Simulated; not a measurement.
# DySi2Os2, PBE: a self-consistent calculation at fixed positions

Program: an electronic-structure code (development build), plane waves with its own PAW datasets. The cell is a known structure type with other elements put in, at an estimated volume. It was generated, and needn't be a real material.

## Input

Lengths are in Å, energies in eV and positions fractional. Keys for the starting density, mixing and convergence are left out.

```yaml
crystal:
  lattice:
    - [0.0, 4.185654, 0.0]
    - [4.185654, 0.0, 0.0]
    - [2.092827, 2.092827, -4.882468]
  atoms:
    - { symbol: Dy, position: [0.0, 0.0, 0.0] }
    - { symbol: Si, position: [0.375, 0.375, 0.25] }
    - { symbol: Si, position: [0.625, 0.625, 0.75] }
    - { symbol: Os, position: [0.75, 0.25, 0.5] }
    - { symbol: Os, position: [0.25, 0.75, 0.5] }
kpoints:
  mp_grid: { grid: [5, 5, 4], shift: [0.5, 0.5, 0.0] }
magnetization:
  spin_polarized: false
scf:
  occupations: { method: fermi_dirac }
  lower_state_search: "off"
hamiltonian:
  pseudopotentials: { kind: paw }
  xc: pbe
basis:
  ecutwfc: 420
```

## Result

- Free energy: -34645.7767 eV per cell, -6929.1553 eV per atom (its zero depends on the PAW datasets)
- Energy extrapolated to zero smearing: -34645.3564 eV per cell
- Valence electrons: 60
- k-points at the start of the run: 33
- Spin: not polarised

Electrons near each atom are the smooth valence density's integral over a sphere (radii in Å: Dy 1.40, Si 1.40, Os 1.40). The spheres may overlap, only waves up to 11 Å⁻¹ are summed, and the values aren't ionic charges.

| Atom | Electrons |
|---|---|
| Dy 1 | 17.88 |
| Si 2 | 4.02 |
| Si 3 | 4.02 |
| Os 4 | 15.04 |
| Os 5 | 15.04 |

Long-wave Fourier components of the smooth valence density, as its integral over the cell times exp(-iG·r), in electrons:

| h k l | d, Å | Re | Im |
|---|---|---|---|
| 0 0 1 | 4.883 | -9.30 | 0.00 |
| 0 1 0 | 3.847 | 12.1 | 0.00 |
| 0 1 1 | 3.847 | 12.1 | 0.00 |
| 1 0 0 | 3.847 | 12.1 | 0.00 |
| 1 0 1 | 3.847 | 12.1 | 0.00 |
| 1 1 1 | 2.960 | -3.32 | 0.00 |
| 1 -1 0 | 2.960 | -3.32 | 0.00 |
| 0 1 2 | 2.570 | 12.1 | 0.00 |
| 0 1 -1 | 2.570 | 12.1 | 0.00 |
| 1 0 2 | 2.570 | 12.1 | 0.00 |
| 1 0 -1 | 2.570 | 12.1 | 0.00 |
| 1 1 0 | 2.531 | 25.8 | 0.00 |
| 1 1 2 | 2.531 | 25.8 | 0.00 |
| 1 -1 1 | 2.531 | 25.8 | 0.00 |

This state isn't known to be the ground state.
